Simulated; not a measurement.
# Na4S4C4N4, PBE: a self-consistent calculation at fixed positions

Program: an electronic-structure code (development build), plane waves with its own PAW datasets. The cell is strained, with displaced atoms. It was generated, and needn't be a real material.

## Input

Lengths are in Å, energies in eV and positions fractional. Keys for the starting density, mixing and convergence are left out.

```yaml
crystal:
  lattice:
    - [13.585144, -0.044279, -0.059584]
    - [-0.013535, 4.141324, 0.09001]
    - [-0.025205, 0.124562, 5.680806]
  atoms:
    - { symbol: Na, position: [0.392649, 0.233875, 0.933525] }
    - { symbol: Na, position: [0.109413, 0.740363, 0.440934] }
    - { symbol: Na, position: [0.890234, 0.249199, 0.565216] }
    - { symbol: Na, position: [0.607963, 0.76093, 0.069744] }
    - { symbol: S, position: [0.187566, 0.244758, 0.122995] }
    - { symbol: S, position: [0.314097, 0.746322, 0.613844] }
    - { symbol: S, position: [0.68504, 0.255269, 0.383122] }
    - { symbol: S, position: [0.81385, 0.755618, 0.895025] }
    - { symbol: C, position: [0.109067, 0.2587, 0.8697] }
    - { symbol: C, position: [0.38647, 0.74911, 0.363553] }
    - { symbol: C, position: [0.611026, 0.263871, 0.619283] }
    - { symbol: C, position: [0.884195, 0.751009, 0.12395] }
    - { symbol: "N", position: [0.060101, 0.243623, 0.710276] }
    - { symbol: "N", position: [0.437961, 0.7586, 0.208345] }
    - { symbol: "N", position: [0.564367, 0.243701, 0.789931] }
    - { symbol: "N", position: [0.937654, 0.752072, 0.290826] }
kpoints:
  mp_grid: { grid: [2, 4, 3], shift: [0.0, 0.0, 0.5] }
magnetization:
  spin_polarized: false
scf:
  occupations: { method: fermi_dirac }
  lower_state_search: "off"
hamiltonian:
  pseudopotentials: { kind: paw }
  xc: pbe
basis:
  ecutwfc: 420
```

## Result

- Free energy: -12098.5198 eV per cell, -756.1575 eV per atom (its zero depends on the PAW datasets)
- Energy extrapolated to zero smearing: -12098.5198 eV per cell
- Valence electrons: 96
- k-points at the start of the run: 14
- Spin: not polarised

Electrons near each atom are the smooth valence density's integral over a sphere (radii in Å: Na 1.40, S 1.32, C 1.06, N 1.02). The spheres may overlap, only waves up to 11 Å⁻¹ are summed, and the values aren't ionic charges.

| Atom | Electrons |
|---|---|
| Na 1 | 8.23 |
| Na 2 | 8.23 |
| Na 3 | 8.22 |
| Na 4 | 8.24 |
| S 5 | 5.42 |
| S 6 | 5.50 |
| S 7 | 5.59 |
| S 8 | 5.73 |
| C 9 | 4.85 |
| C 10 | 4.88 |
| C 11 | 4.81 |
| C 12 | 4.84 |
| N 13 | 5.44 |
| N 14 | 5.43 |
| N 15 | 5.34 |
| N 16 | 5.28 |

Long-wave Fourier components of the smooth valence density, as its integral over the cell times exp(-iG·r), in electrons:

| h k l | d, Å | Re | Im |
|---|---|---|---|
| 1 0 0 | 13.585 | -0.18 | 0.20 |
| 2 0 0 | 6.792 | 7.96 | 0.08 |
| 0 0 1 | 5.677 | -0.14 | -0.53 |
| 1 0 -1 | 5.254 | -14.5 | -0.13 |
| 1 0 1 | 5.222 | -14.1 | 0.86 |
| 3 0 0 | 4.528 | -0.12 | 0.16 |
| 2 0 -1 | 4.374 | 0.00 | 0.14 |
| 2 0 1 | 4.337 | 0.29 | 1.22 |
| 0 1 0 | 4.138 | 1.11 | 0.05 |
| 1 -1 0 | 3.966 | -1.39 | 0.06 |
| 1 1 0 | 3.952 | -0.95 | 0.01 |
| 3 0 -1 | 3.555 | -3.33 | -0.62 |
| 2 -1 0 | 3.544 | 3.40 | 1.33 |
| 3 0 1 | 3.525 | -2.21 | -0.10 |

This state isn't known to be the ground state.
